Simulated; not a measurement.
# Cl8Rb2Pd2Br, PBE: a self-consistent calculation at fixed positions

Program: an electronic-structure code (development build), plane waves with its own PAW datasets. The cell is a crystal's, with a point defect. It was generated, and needn't be a real material.

## Input

Lengths are in Å, energies in eV and positions fractional. Keys for the starting density, mixing and convergence are left out.

```yaml
crystal:
  lattice:
    - [0.006912, 6.074846, -0.00068]
    - [1.392546, -3.036551, 6.248622]
    - [10.080492, 0.01143, 0.009816]
  atoms:
    - { symbol: Cl, position: [0.267135, 0.997577, 0.165177] }
    - { symbol: Cl, position: [0.783826, 0.972693, 0.364539] }
    - { symbol: Cl, position: [0.700699, 0.965855, 0.854727] }
    - { symbol: Cl, position: [0.217342, 0.028871, 0.653752] }
    - { symbol: Rb, position: [0.749188, 0.519256, 0.753088] }
    - { symbol: Rb, position: [0.264857, 0.479858, 0.271813] }
    - { symbol: Cl, position: [0.209576, 0.386189, 0.948071] }
    - { symbol: Cl, position: [0.303857, 0.609375, 0.570494] }
    - { symbol: Cl, position: [0.805416, 0.583512, 0.04572] }
    - { symbol: Cl, position: [0.73818, 0.381817, 0.444819] }
    - { symbol: Pd, position: [0.972822, 0.034484, 0.977653] }
    - { symbol: Pd, position: [0.510717, 0.983276, 0.486013] }
    - { symbol: Br, position: [0.245511, 0.751017, 0.918363] }
kpoints:
  mp_grid: { grid: [4, 3, 2], shift: [0.5, 0.5, 0.0] }
magnetization:
  spin_polarized: false
scf:
  occupations: { method: fermi_dirac }
  lower_state_search: "off"
hamiltonian:
  pseudopotentials: { kind: paw }
  xc: pbe
total_charge: -1
basis:
  ecutwfc: 420
```

## Result

- Free energy: -31903.9670 eV per cell, -2454.1513 eV per atom (its zero depends on the PAW datasets)
- Energy extrapolated to zero smearing: -31903.8664 eV per cell
- Valence electrons: 118
- k-points at the start of the run: 12
- Spin: not polarised

Electrons near each atom are the smooth valence density's integral over a sphere (radii in Å: Cl 1.28, Rb 1.40, Pd 1.40, Br 1.40). The spheres may overlap, only waves up to 11 Å⁻¹ are summed, and the values aren't ionic charges.

| Atom | Electrons |
|---|---|
| Cl 1 | 6.14 |
| Cl 2 | 6.36 |
| Cl 3 | 6.50 |
| Cl 4 | 6.16 |
| Rb 5 | 7.46 |
| Rb 6 | 7.45 |
| Cl 7 | 6.30 |
| Cl 8 | 6.22 |
| Cl 9 | 6.15 |
| Cl 10 | 6.18 |
| Pd 11 | 17.52 |
| Pd 12 | 17.34 |
| Br 13 | 5.99 |

Long-wave Fourier components of the smooth valence density, as its integral over the cell times exp(-iG·r), in electrons:

| h k l | d, Å | Re | Im |
|---|---|---|---|
| 0 0 1 | 9.836 | 4.04 | 4.85 |
| 0 1 0 | 6.247 | 22.4 | 3.92 |
| 0 1 1 | 5.889 | -4.95 | 0.29 |
| 1 -1 0 | 5.464 | -2.78 | 8.35 |
| 1 0 0 | 5.463 | 0.41 | -1.72 |
| 1 0 1 | 4.987 | 28.6 | 0.15 |
| 1 -1 -1 | 4.979 | 24.6 | -0.71 |
| 0 0 2 | 4.918 | 29.1 | 13.1 |
| 0 1 -1 | 4.817 | 2.63 | -0.19 |
| 1 -1 1 | 4.597 | 32.3 | 2.34 |
| 1 0 -1 | 4.589 | 34.8 | -4.74 |
| 0 1 2 | 4.355 | 23.1 | 5.39 |
| 1 0 2 | 3.847 | -13.3 | 5.35 |
| 1 -1 -2 | 3.838 | 12.6 | 10.4 |

This state isn't known to be the ground state.
